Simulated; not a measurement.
# VLi2O2, r2SCANh: a self-consistent calculation at fixed positions

Program: an electronic-structure code (development build), plane waves with its own PAW datasets. The cell is a known structure type with other elements put in, at an estimated volume. It was generated, and needn't be a real material.

## Input

Lengths are in Å, energies in eV and positions fractional. Keys for the starting density, mixing and convergence are left out.

```yaml
crystal:
  lattice:
    - [0.0, 2.791592, 0.0]
    - [3.759959, 0.0, 0.0]
    - [1.87998, 1.395796, -4.533448]
  atoms:
    - { symbol: V, position: [0.0, 0.5, 0.0], spin: 2.0 }
    - { symbol: Li, position: [0.293, 0.793, 0.414] }
    - { symbol: Li, position: [0.707, 0.207, 0.586] }
    - { symbol: O, position: [0.356, 0.356, 0.288] }
    - { symbol: O, position: [0.644, 0.644, 0.712] }
kpoints:
  mp_grid: { grid: [4, 3, 2], shift: [0, 0, 0] }
magnetization:
  spin_polarized: true
scf:
  occupations: { method: fermi_dirac }
hamiltonian:
  pseudopotentials: { kind: paw }
  xc: r2scanh
basis:
  ecutwfc: 500
```

## Result

The hybrid ran on the mesh above. Its free energy and density were then corrected to a 7×5×4 mesh, by adding the change that an r2SCAN run showed between the two meshes.

- Free energy: -4468.2053 eV per cell, -893.6411 eV per atom (its zero depends on the PAW datasets)
- Valence electrons: 31
- k-points at the start of the run: 14
- Spin: collinear
- Total spin moment of the cell: about 2.0 μB

Electrons near each atom are the smooth valence density's integral over a sphere (radii in Å: V 1.40, Li 1.40, O 0.95). The spheres may overlap, only waves up to 11 Å⁻¹ are summed, and the values aren't ionic charges. The spin moments are the program's own, from other spheres that don't overlap.

| Atom | Electrons | Spin moment, μB |
|---|---|---|
| V 1 | 13.10 | 1.59 |
| Li 2 | 3.92 | 0.00 |
| Li 3 | 3.92 | 0.00 |
| O 4 | 5.86 | 0.03 |
| O 5 | 5.86 | 0.03 |

Long-wave Fourier components of the smooth valence density, as its integral over the cell times exp(-iG·r), in electrons:

| h k l | d, Å | Re | Im |
|---|---|---|---|
| 0 0 1 | 4.533 | 3.89 | 0.00 |
| 0 1 0 | 3.473 | -14.0 | 0.00 |
| 0 1 1 | 3.473 | -14.1 | 0.00 |
| 1 0 0 | 2.668 | 1.49 | 0.00 |
| 1 0 1 | 2.668 | 1.49 | 0.00 |
| 0 1 2 | 2.356 | -2.37 | 0.00 |
| 0 1 -1 | 2.356 | -2.33 | 0.00 |
| 0 0 2 | 2.267 | 1.92 | 0.00 |
| 1 1 1 | 2.241 | -2.63 | 0.00 |
| 1 -1 0 | 2.241 | -2.63 | 0.00 |
| 1 0 -1 | 2.051 | 14.0 | 0.00 |
| 1 0 2 | 2.051 | 14.0 | 0.00 |
| 1 1 0 | 2.009 | -4.61 | 0.00 |
| 1 1 2 | 2.009 | -4.68 | 0.00 |

This state isn't known to be the ground state. A hybrid can settle in a wrong state on a partly filled d or f shell, so these values are doubtful.
